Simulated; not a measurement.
# Ag2F8Au2, PBE: a self-consistent calculation at fixed positions

Program: an electronic-structure code (development build), plane waves with its own PAW datasets. The cell is a slab in vacuum. It was generated, and needn't be a real material.

## Input

Lengths are in Å, energies in eV and positions fractional. Keys for the starting density, mixing and convergence are left out.

```yaml
crystal:
  lattice:
    - [5.844062, 0.0, 0.0]
    - [2.949301, -10.335169, 0.0]
    - [0.0, 0.0, 19.971206]
  atoms:
    - { symbol: Ag, position: [0.28148, 0.434419, 0.44260788] }
    - { symbol: Ag, position: [0.899579, 0.194612, 0.51996944] }
    - { symbol: F, position: [0.235444, 0.203089, 0.43610591] }
    - { symbol: F, position: [0.939542, 0.798876, 0.5638941] }
    - { symbol: F, position: [0.646667, 0.038634, 0.48653633] }
    - { symbol: F, position: [0.194391, 0.959728, 0.51320714] }
    - { symbol: F, position: [0.494482, 0.343691, 0.55626305] }
    - { symbol: F, position: [0.952497, 0.425943, 0.5296437] }
    - { symbol: F, position: [0.00487, 0.661117, 0.45280581] }
    - { symbol: F, position: [0.539332, 0.586543, 0.4784868] }
    - { symbol: Au, position: [0.710343, 0.568806, 0.56072484] }
    - { symbol: Au, position: [0.096574, 0.81264, 0.48256264] }
kpoints:
  mp_grid: { grid: [3, 2, 1], shift: [0.0, 0.0, 0.0] }
magnetization:
  spin_polarized: false
scf:
  occupations: { method: fermi_dirac }
hamiltonian:
  pseudopotentials: { kind: paw }
  xc: pbe
basis:
  ecutwfc: 420
```

## Result

- Free energy: -47929.0923 eV per cell, -3994.0910 eV per atom (its zero depends on the PAW datasets)
- Energy extrapolated to zero smearing: -47928.8520 eV per cell
- Valence electrons: 132
- k-points at the start of the run: 4
- Spin: not polarised

Electrons near each atom are the smooth valence density's integral over a sphere (radii in Å: Ag 1.40, F 0.96, Au 1.40). The spheres may overlap, only waves up to 11 Å⁻¹ are summed, and the values aren't ionic charges.

| Atom | Electrons |
|---|---|
| Ag 1 | 17.61 |
| Ag 2 | 17.55 |
| F 3 | 6.49 |
| F 4 | 6.63 |
| F 5 | 6.45 |
| F 6 | 6.64 |
| F 7 | 6.52 |
| F 8 | 6.68 |
| F 9 | 6.67 |
| F 10 | 6.67 |
| Au 11 | 17.89 |
| Au 12 | 18.02 |

Long-wave Fourier components of the smooth valence density, as the integral over the cell of the density times exp(-iG·r), in electrons:

| h k l | d, Å | Re | Im |
|---|---|---|---|
| 0 0 1 | 19.971 | -126 | 1.36 |
| 0 1 0 | 10.335 | -21.7 | 0.18 |
| 0 0 2 | 9.986 | 109 | -2.31 |
| 0 1 1 | 9.179 | 17.2 | -1.06 |
| 0 1 -1 | 9.179 | 21.3 | 0.54 |
| 0 1 2 | 7.181 | -9.35 | 1.76 |
| 0 1 -2 | 7.181 | -15.4 | -0.81 |
| 0 0 3 | 6.657 | -84.2 | 2.60 |
| 1 1 0 | 5.628 | 15.1 | 6.82 |
| 1 0 0 | 5.620 | 23.9 | -1.96 |
| 0 1 3 | 5.597 | 0.56 | -2.08 |
| 0 1 -3 | 5.597 | 4.57 | 0.46 |
| 1 1 1 | 5.417 | -4.89 | -2.16 |
| 1 1 -1 | 5.417 | -26.4 | -10.0 |

This state isn't known to be the ground state.
